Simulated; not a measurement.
# Mn2Sb2S4Br2, HSE06: a self-consistent calculation at fixed positions

Program: an electronic-structure code (development build), plane waves with its own PAW datasets. The cell is a crystal's, with a point defect. It was generated, and needn't be a real material.

## Input

Lengths are in Å, energies in eV and positions fractional. Keys for the starting density, mixing and convergence are left out.

```yaml
crystal:
  lattice:
    - [0.042975, 3.762588, 0.010461]
    - [6.115885, -1.810603, 0.043442]
    - [0.088438, -0.024166, -9.190286]
  atoms:
    - { symbol: Mn, position: [0.985515, 0.957725, 0.503612] }
    - { symbol: Sb, position: [0.325027, 0.578475, 0.796661] }
    - { symbol: S, position: [0.703339, 0.431465, 0.175973] }
    - { symbol: S, position: [0.892125, 0.832343, 0.75602] }
    - { symbol: S, position: [0.044618, 0.179413, 0.246971] }
    - { symbol: Br, position: [0.397523, 0.727831, 0.426526] }
    - { symbol: Br, position: [0.59109, 0.253272, 0.565184] }
    - { symbol: Sb, position: [0.361382, 0.736464, 0.052236] }
    - { symbol: S, position: [0.605822, 0.264913, 0.958655] }
    - { symbol: Mn, position: [0.960194, 0.018924, 0.000827] }
kpoints:
  mp_grid: { grid: [3, 2, 1], shift: [0, 0, 0] }
magnetization:
  spin_polarized: false
scf:
  occupations: { method: fermi_dirac }
hamiltonian:
  pseudopotentials: { kind: paw }
  xc: hse06
total_charge: -2
basis:
  ecutwfc: 420
```

## Result

The hybrid ran on the mesh above. Its free energy and density were then corrected to a 5×3×2 mesh, by adding the change that a PBE run showed between the two meshes.

- Free energy: -29931.6160 eV per cell, -2993.1616 eV per atom (its zero depends on the PAW datasets)
- Valence electrons: 100
- k-points at the start of the run: 4
- Spin: not polarised

Electrons near each atom are the smooth valence density's integral over a sphere (radii in Å: Mn 1.40, Sb 1.40, S 1.32, Br 1.40). The spheres may overlap, only waves up to 11 Å⁻¹ are summed, and the values aren't ionic charges.

| Atom | Electrons |
|---|---|
| Mn 1 | 14.46 |
| Sb 2 | 13.34 |
| S 3 | 5.27 |
| S 4 | 5.57 |
| S 5 | 5.29 |
| Br 6 | 6.28 |
| Br 7 | 6.20 |
| Sb 8 | 13.40 |
| S 9 | 5.42 |
| Mn 10 | 14.74 |

Long-wave Fourier components of the smooth valence density, as its integral over the cell times exp(-iG·r), in electrons:

| h k l | d, Å | Re | Im |
|---|---|---|---|
| 0 0 1 | 9.191 | 13.8 | 5.28 |
| 0 1 0 | 6.136 | 13.0 | 13.7 |
| 0 1 1 | 5.108 | -10.7 | -2.31 |
| 0 1 -1 | 5.099 | 0.81 | 8.88 |
| 0 0 2 | 4.595 | 24.0 | -2.24 |
| 0 1 2 | 3.681 | 25.6 | 0.42 |
| 0 1 -2 | 3.675 | 29.6 | 6.69 |
| 1 0 0 | 3.620 | 7.63 | -6.71 |
| 1 -1 0 | 3.574 | 14.0 | 14.8 |
| 1 0 -1 | 3.373 | -8.26 | -2.16 |
| 1 0 1 | 3.363 | -1.38 | -6.69 |
| 1 -1 -1 | 3.337 | -2.53 | 8.48 |
| 1 -1 1 | 3.325 | -8.52 | 14.3 |
| 0 2 0 | 3.068 | 5.64 | -4.08 |

This state isn't known to be the ground state.
